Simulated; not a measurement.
# SnTl2As2S6, LDA: a self-consistent calculation at fixed positions

Program: an electronic-structure code (development build), plane waves with its own PAW datasets. The cell is a known structure type with other elements put in, at an estimated volume, with no exact symmetry. It was generated, and needn't be a real material.

## Input

Lengths are in Å, energies in eV and positions fractional. Keys for the starting density, mixing and convergence are left out.

```yaml
crystal:
  lattice:
    - [6.71920175, -0.05838903, -0.14846855]
    - [-3.41016711, 6.06177288, -0.07884491]
    - [-0.15922603, -0.18956797, 7.01137351]
  atoms:
    - { symbol: Sn, position: [0.988134, 0.988418, 0.026538] }
    - { symbol: Tl, position: [0.347631, 0.654946, 0.390599] }
    - { symbol: Tl, position: [0.660312, 0.331093, 0.612064] }
    - { symbol: As, position: [0.33358, 0.653892, 0.915777] }
    - { symbol: As, position: [0.681549, 0.327043, 0.066128] }
    - { symbol: S, position: [0.211694, 0.327409, 0.781382] }
    - { symbol: S, position: [0.665898, 0.883453, 0.784278] }
    - { symbol: S, position: [0.115309, 0.778757, 0.762544] }
    - { symbol: S, position: [0.796719, 0.651505, 0.227024] }
    - { symbol: S, position: [0.328872, 0.118163, 0.233773] }
    - { symbol: S, position: [0.868505, 0.210956, 0.225075] }
kpoints:
  mp_grid: { grid: [3, 3, 3], shift: [0.5, 0.5, 0.5] }
magnetization:
  spin_polarized: false
scf:
  occupations: { method: fermi_dirac }
  lower_state_search: "off"
hamiltonian:
  pseudopotentials: { kind: paw }
  xc: lda
basis:
  ecutwfc: 420
```

## Result

- Free energy: -42939.3502 eV per cell, -3903.5773 eV per atom (its zero depends on the PAW datasets)
- Energy extrapolated to zero smearing: -42939.3467 eV per cell
- Valence electrons: 106
- k-points at the start of the run: 14
- Spin: not polarised

Electrons near each atom are the smooth valence density's integral over a sphere (radii in Å: Sn 1.40, Tl 1.40, As 1.40, S 1.32). The spheres may overlap, only waves up to 11 Å⁻¹ are summed, and the values aren't ionic charges.

| Atom | Electrons |
|---|---|
| Sn 1 | 12.33 |
| Tl 2 | 11.12 |
| Tl 3 | 11.14 |
| As 4 | 14.26 |
| As 5 | 14.22 |
| S 6 | 5.31 |
| S 7 | 5.31 |
| S 8 | 5.21 |
| S 9 | 5.30 |
| S 10 | 5.25 |
| S 11 | 5.45 |

Long-wave Fourier components of the smooth valence density, as the integral over the cell of the density times exp(-iG·r), in electrons:

| h k l | d, Å | Re | Im |
|---|---|---|---|
| 0 0 1 | 6.999 | 23.6 | -0.55 |
| 0 1 0 | 6.025 | -9.08 | -0.74 |
| 1 -1 0 | 5.912 | -7.27 | 1.41 |
| 1 0 0 | 5.818 | -7.56 | 1.84 |
| 0 1 -1 | 4.691 | 13.1 | 1.97 |
| 1 0 -1 | 4.624 | 2.71 | 4.68 |
| 1 -1 -1 | 4.548 | 11.2 | 2.76 |
| 1 -1 1 | 4.486 | 0.52 | -0.73 |
| 0 1 1 | 4.451 | 1.81 | -2.74 |
| 1 0 1 | 4.338 | 14.7 | -0.44 |
| 0 0 2 | 3.499 | 5.56 | -1.09 |
| 1 -2 0 | 3.476 | 38.8 | -4.78 |
| 1 1 0 | 3.419 | 38.9 | 2.02 |
| 2 -1 0 | 3.357 | 38.2 | -5.34 |

This state isn't known to be the ground state.
